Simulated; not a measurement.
# YCl6LiCs2, r2SCAN: a self-consistent calculation at fixed positions

Program: an electronic-structure code (development build), plane waves with its own PAW datasets. The cell is strained, with displaced atoms. It was generated, and needn't be a real material.

## Input

Lengths are in Å, energies in eV and positions fractional. Keys for the starting density, mixing and convergence are left out.

```yaml
crystal:
  lattice:
    - [-0.002344, 5.227769, 5.226878]
    - [5.196227, 0.038295, 5.186238]
    - [5.234441, 5.225343, 8.1e-05]
  atoms:
    - { symbol: "Y", position: [0.998936, 0.024137, 0.012762] }
    - { symbol: Cl, position: [0.772637, 0.251406, 0.234018] }
    - { symbol: Cl, position: [0.228689, 0.736271, 0.290915] }
    - { symbol: Cl, position: [0.301147, 0.732589, 0.771829] }
    - { symbol: Cl, position: [0.698335, 0.292945, 0.773877] }
    - { symbol: Cl, position: [0.236885, 0.294641, 0.720504] }
    - { symbol: Cl, position: [0.760704, 0.76237, 0.247687] }
    - { symbol: Li, position: [0.518641, 0.491348, 0.488545] }
    - { symbol: Cs, position: [0.266706, 0.256104, 0.236445] }
    - { symbol: Cs, position: [0.728378, 0.741298, 0.739413] }
kpoints:
  mp_grid: { grid: [3, 3, 3], shift: [0.0, 0.0, 0.5] }
magnetization:
  spin_polarized: false
scf:
  occupations: { method: gaussian, width: 0.0614 }
  lower_state_search: "off"
hamiltonian:
  pseudopotentials: { kind: paw }
  xc: r2scan
basis:
  ecutwfc: 500
```

## Result

- Free energy: -21961.3703 eV per cell, -2196.1370 eV per atom (its zero depends on the PAW datasets)
- Energy extrapolated to zero smearing: -21961.3703 eV per cell
- Valence electrons: 74
- k-points at the start of the run: 14
- Spin: not polarised

Electrons near each atom are the smooth valence density's integral over a sphere (radii in Å: Y 1.40, Cl 1.28, Li 1.40, Cs 1.40). The spheres may overlap, only waves up to 11 Å⁻¹ are summed, and the values aren't ionic charges.

| Atom | Electrons |
|---|---|
| Y 1 | 8.86 |
| Cl 2 | 6.35 |
| Cl 3 | 6.26 |
| Cl 4 | 6.26 |
| Cl 5 | 6.26 |
| Cl 6 | 6.26 |
| Cl 7 | 6.27 |
| Li 8 | 2.57 |
| Cs 9 | 6.68 |
| Cs 10 | 6.70 |

Long-wave Fourier components of the smooth valence density, as its integral over the cell times exp(-iG·r), in electrons:

| h k l | d, Å | Re | Im |
|---|---|---|---|
| 1 0 0 | 6.034 | 3.34 | 0.25 |
| 1 1 1 | 6.030 | 10.8 | -2.07 |
| 0 0 1 | 6.030 | 6.04 | -0.74 |
| 0 1 0 | 5.971 | 1.42 | -0.94 |
| 0 1 1 | 5.216 | 8.94 | -7.13 |
| 1 0 1 | 5.207 | 9.06 | -3.63 |
| 1 1 0 | 5.206 | 9.58 | -0.11 |
| 1 0 -1 | 3.699 | 6.97 | 6.28 |
| 1 1 2 | 3.698 | 7.97 | 4.21 |
| 2 1 1 | 3.696 | 6.33 | -5.25 |
| 1 -1 0 | 3.673 | 8.37 | 2.12 |
| 1 2 1 | 3.671 | 7.10 | 0.85 |
| 0 1 -1 | 3.667 | 8.14 | 1.05 |
| 0 1 2 | 3.155 | 2.12 | -2.36 |

This state isn't known to be the ground state.
